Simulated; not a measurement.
# Ga4Te4Cl4, PBE: a self-consistent calculation at fixed positions

Program: an electronic-structure code (development build), plane waves with its own PAW datasets. The cell is a crystal's, with a point defect. It was generated, and needn't be a real material.

## Input

Lengths are in Å, energies in eV and positions fractional. Keys for the starting density, mixing and convergence are left out.

```yaml
crystal:
  lattice:
    - [5.917377, 0.021701, 0.055634]
    - [0.053644, 14.53805, -0.020112]
    - [0.038807, -0.005675, 4.060368]
  atoms:
    - { symbol: Ga, position: [0.033277, 0.323784, 0.969423] }
    - { symbol: Te, position: [0.958009, 0.701396, 0.019571] }
    - { symbol: Ga, position: [0.499884, 0.192857, 0.509318] }
    - { symbol: Ga, position: [0.468159, 0.823466, 0.511802] }
    - { symbol: Cl, position: [0.271088, 0.427012, 0.032383] }
    - { symbol: Cl, position: [0.740797, 0.561943, 0.993699] }
    - { symbol: Cl, position: [0.738803, 0.071595, 0.508036] }
    - { symbol: Cl, position: [0.231916, 0.933526, 0.475634] }
    - { symbol: Te, position: [0.239707, 0.158709, 0.983217] }
    - { symbol: Te, position: [0.744657, 0.843352, 0.00159] }
    - { symbol: Te, position: [0.755618, 0.340033, 0.481025] }
    - { symbol: Ga, position: [0.262983, 0.643735, 0.486916] }
kpoints:
  mp_grid: { grid: [3, 2, 5], shift: [0.0, 0.5, 0.5] }
magnetization:
  spin_polarized: true
scf:
  occupations: { method: fermi_dirac, width: 0.0871 }
hamiltonian:
  pseudopotentials: { kind: paw }
  xc: pbe
total_charge: 1
basis:
  ecutwfc: 420
```

## Result

- Free energy: -47379.5305 eV per cell, -3948.2942 eV per atom (its zero depends on the PAW datasets)
- Energy extrapolated to zero smearing: -47379.4680 eV per cell
- Valence electrons: 143
- k-points at the start of the run: 15
- Spin: collinear, with every site's spin moment under 0.01 μB

Electrons near each atom are the smooth valence density's integral over a sphere (radii in Å: Ga 1.40, Te 1.40, Cl 1.28). The spheres may overlap, only waves up to 11 Å⁻¹ are summed, and the values aren't ionic charges.

| Atom | Electrons |
|---|---|
| Ga 1 | 12.25 |
| Te 2 | 14.22 |
| Ga 3 | 12.12 |
| Ga 4 | 12.14 |
| Cl 5 | 6.26 |
| Cl 6 | 6.12 |
| Cl 7 | 6.18 |
| Cl 8 | 6.21 |
| Te 9 | 14.12 |
| Te 10 | 14.24 |
| Te 11 | 14.15 |
| Ga 12 | 11.61 |

Long-wave Fourier components of the smooth valence density, as its integral over the cell times exp(-iG·r), in electrons:

| h k l | d, Å | Re | Im |
|---|---|---|---|
| 0 1 0 | 14.538 | 0.59 | -1.08 |
| 0 2 0 | 7.269 | -38.9 | 4.78 |
| 1 0 0 | 5.917 | 0.63 | 1.02 |
| 1 1 0 | 5.494 | -21.2 | 0.12 |
| 1 -1 0 | 5.466 | -10.6 | -2.54 |
| 0 3 0 | 4.846 | -2.34 | 0.26 |
| 1 2 0 | 4.605 | -25.2 | -1.25 |
| 1 -2 0 | 4.572 | 20.8 | -2.91 |
| 0 0 1 | 4.060 | 2.01 | -0.45 |
| 0 1 -1 | 3.913 | -11.4 | 1.26 |
| 0 1 1 | 3.907 | -4.44 | 5.57 |
| 1 3 0 | 3.763 | 40.0 | -4.08 |
| 1 -3 0 | 3.735 | 32.2 | 9.89 |
| 0 4 0 | 3.634 | -33.2 | -2.62 |

This state isn't known to be the ground state.
